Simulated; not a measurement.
# Re2Cu2O8, PBE +U: a self-consistent calculation at fixed positions

Program: an electronic-structure code (development build), plane waves with its own PAW datasets. The cell is a known structure type with other elements put in, then strained and with its atoms displaced. It was generated, and needn't be a real material.

## Input

Lengths are in Å, energies in eV and positions fractional. Keys for the starting density, mixing and convergence are left out.

```yaml
crystal:
  lattice:
    - [4.777203, -0.00925, -0.011077]
    - [-0.010847, 5.713981, -0.016354]
    - [-0.25524, -0.014264, 5.210615]
  atoms:
    - { symbol: Re, position: [0.986164, 0.156909, 0.308487] }
    - { symbol: Re, position: [0.02333, 0.8314, 0.751834] }
    - { symbol: Cu, position: [0.474416, 0.707606, 0.262153] }
    - { symbol: Cu, position: [0.480092, 0.299245, 0.746364] }
    - { symbol: O, position: [0.217029, 0.137003, 0.940684] }
    - { symbol: O, position: [0.736178, 0.092352, 0.540283] }
    - { symbol: O, position: [0.792179, 0.912693, 0.095427] }
    - { symbol: O, position: [0.222113, 0.88708, 0.451291] }
    - { symbol: O, position: [0.256036, 0.371881, 0.394298] }
    - { symbol: O, position: [0.760676, 0.391627, 0.095379] }
    - { symbol: O, position: [0.70089, 0.651868, 0.631203] }
    - { symbol: O, position: [0.239322, 0.630827, 0.897306] }
kpoints:
  mp_grid: { grid: [4, 3, 4], shift: [0.0, 0.0, 0.5] }
magnetization:
  spin_polarized: true
scf:
  occupations: { method: fermi_dirac }
hamiltonian:
  pseudopotentials: { kind: paw }
  xc: pbe
  hubbard:
    projectors: all-electron-ortho-atomic
    sites:
      - { species: Cu, l: d, u_eff: 5.02 }
      - { species: Re, l: d, u_eff: 3.97 }
basis:
  ecutwfc: 420
```

## Result

- Free energy: -39506.6136 eV per cell, -3292.2178 eV per atom (its zero depends on the PAW datasets)
- Energy extrapolated to zero smearing: -39506.5645 eV per cell
- Valence electrons: 116
- k-points at the start of the run: 24
- Spin: collinear
- Total spin moment of the cell: about 0.0 μB

Electrons near each atom are the smooth valence density's integral over a sphere (radii in Å: Re 1.40, Cu 1.40, O 0.95). The spheres may overlap, only waves up to 11 Å⁻¹ are summed, and the values aren't ionic charges. The spin moments are the program's own, from other spheres that don't overlap.

| Atom | Electrons | Spin moment, μB |
|---|---|---|
| Re 1 | 14.47 | 0.32 |
| Re 2 | 14.38 | 0.23 |
| Cu 3 | 18.53 | -0.19 |
| Cu 4 | 18.58 | -0.36 |
| O 5 | 5.60 | -0.10 |
| O 6 | 5.78 | 0.01 |
| O 7 | 5.65 | -0.04 |
| O 8 | 5.78 | -0.02 |
| O 9 | 5.68 | -0.08 |
| O 10 | 5.48 | -0.30 |
| O 11 | 5.56 | -0.10 |
| O 12 | 5.74 | -0.03 |

Long-wave Fourier components of the smooth valence density, as its integral over the cell times exp(-iG·r), in electrons:

| h k l | d, Å | Re | Im |
|---|---|---|---|
| 0 1 0 | 5.714 | 4.81 | 0.98 |
| 0 0 1 | 5.210 | -5.66 | 0.22 |
| 1 0 0 | 4.771 | -9.14 | -5.60 |
| 0 1 -1 | 3.861 | -13.2 | 2.75 |
| 0 1 1 | 3.839 | 5.82 | -1.34 |
| 1 -1 0 | 3.670 | 19.7 | 2.71 |
| 1 1 0 | 3.655 | 22.4 | 2.32 |
| 1 0 -1 | 3.612 | -1.09 | 1.29 |
| 1 0 1 | 3.432 | 4.11 | -1.08 |
| 1 1 -1 | 3.054 | 35.1 | 5.26 |
| 1 -1 -1 | 3.052 | -43.0 | -8.74 |
| 1 -1 1 | 2.951 | 39.7 | -0.31 |
| 1 1 1 | 2.933 | -38.8 | -2.03 |
| 0 2 0 | 2.857 | -28.1 | 0.56 |

This state isn't known to be the ground state.
